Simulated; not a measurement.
# FeAlF5, r2SCAN with spin-orbit coupling: a self-consistent calculation at fixed positions

Program: an electronic-structure code (development build), plane waves with its own PAW datasets. The cell is strained, with displaced atoms. It was generated, and needn't be a real material.

## Input

Lengths are in Å, energies in eV and positions fractional. Keys for the starting density, mixing and convergence are left out.

```yaml
crystal:
  lattice:
    - [-0.000695, 0.000512, 3.558894]
    - [3.713521, -3.100425, 1.778275]
    - [3.718025, 3.104987, -1.779726]
  atoms:
    - { symbol: Fe, position: [0.998196, 0.983938, 0.009878], spin: 4, spin_axis: [0.92311, -0.10209, 0.37074] }
    - { symbol: Al, position: [0.989197, 0.499737, 0.519761] }
    - { symbol: F, position: [0.02296, 0.740486, 0.738477] }
    - { symbol: F, position: [0.01132, 0.263801, 0.269086] }
    - { symbol: F, position: [0.504562, 0.496725, 0.487935] }
    - { symbol: F, position: [0.670783, 0.778027, 0.195068] }
    - { symbol: F, position: [0.29393, 0.20481, 0.772471] }
kpoints:
  mp_grid: { grid: [6, 4, 4], shift: [0.5, 0.5, 0.0] }
magnetization:
  noncollinear: true
  spin_orbit: true
scf:
  occupations: { method: fermi_dirac }
hamiltonian:
  pseudopotentials: { kind: paw_fr }
  xc: r2scan
basis:
  ecutwfc: 500
```

## Result

- Free energy: -9080.9890 eV per cell, -1297.2841 eV per atom (its zero depends on the PAW datasets)
- Energy extrapolated to zero smearing: -9080.9884 eV per cell
- Valence electrons: 54
- k-points at the start of the run: 96
- Spin: spinor wavefunctions
- Total spin moment of the cell: about (3.7, -0.4, 1.5) μB

Electrons near each atom are the smooth valence density's integral over a sphere (radii in Å: Fe 1.40, Al 1.40, F 0.96). The spheres may overlap, only waves up to 11 Å⁻¹ are summed, and the values aren't ionic charges. The spin moments are the program's own, under a smooth weight round each atom that overlaps its neighbours', so an atom can show some of a neighbour's spin and they needn't add up to the total.

| Atom | Electrons | Spin moment (x, y, z), μB |
|---|---|---|
| Fe 1 | 15.21 | 3.27, -0.36, 1.31 |
| Al 2 | 5.34 | 0.02, 0.00, 0.01 |
| F 3 | 6.85 | 0.23, -0.03, 0.09 |
| F 4 | 6.81 | 0.18, -0.02, 0.07 |
| F 5 | 6.88 | 0.00, 0.00, 0.00 |
| F 6 | 6.80 | 0.18, -0.02, 0.07 |
| F 7 | 6.82 | 0.11, -0.01, 0.05 |

Long-wave Fourier components of the smooth valence density, as its integral over the cell times exp(-iG·r), in electrons:

| h k l | d, Å | Re | Im |
|---|---|---|---|
| 0 0 1 | 4.766 | 7.57 | -0.86 |
| 0 1 0 | 4.761 | 7.65 | 1.34 |
| 0 1 1 | 3.716 | 19.1 | 3.30 |
| 1 0 -1 | 3.210 | 4.02 | 0.17 |
| 1 1 0 | 3.209 | 5.27 | -0.61 |
| 0 1 -1 | 3.103 | 18.5 | 2.22 |
| 1 0 0 | 3.088 | 13.2 | -1.34 |
| 1 1 -1 | 3.087 | 16.2 | 1.43 |
| 0 0 2 | 2.383 | -3.04 | -1.81 |
| 0 2 0 | 2.380 | -3.44 | 1.51 |
| 1 0 -2 | 2.376 | -4.99 | 2.89 |
| 1 1 1 | 2.375 | -7.69 | 0.57 |
| 1 -1 -1 | 2.374 | -7.50 | 1.14 |
| 1 2 0 | 2.373 | -5.07 | 3.19 |

This state isn't known to be the ground state.
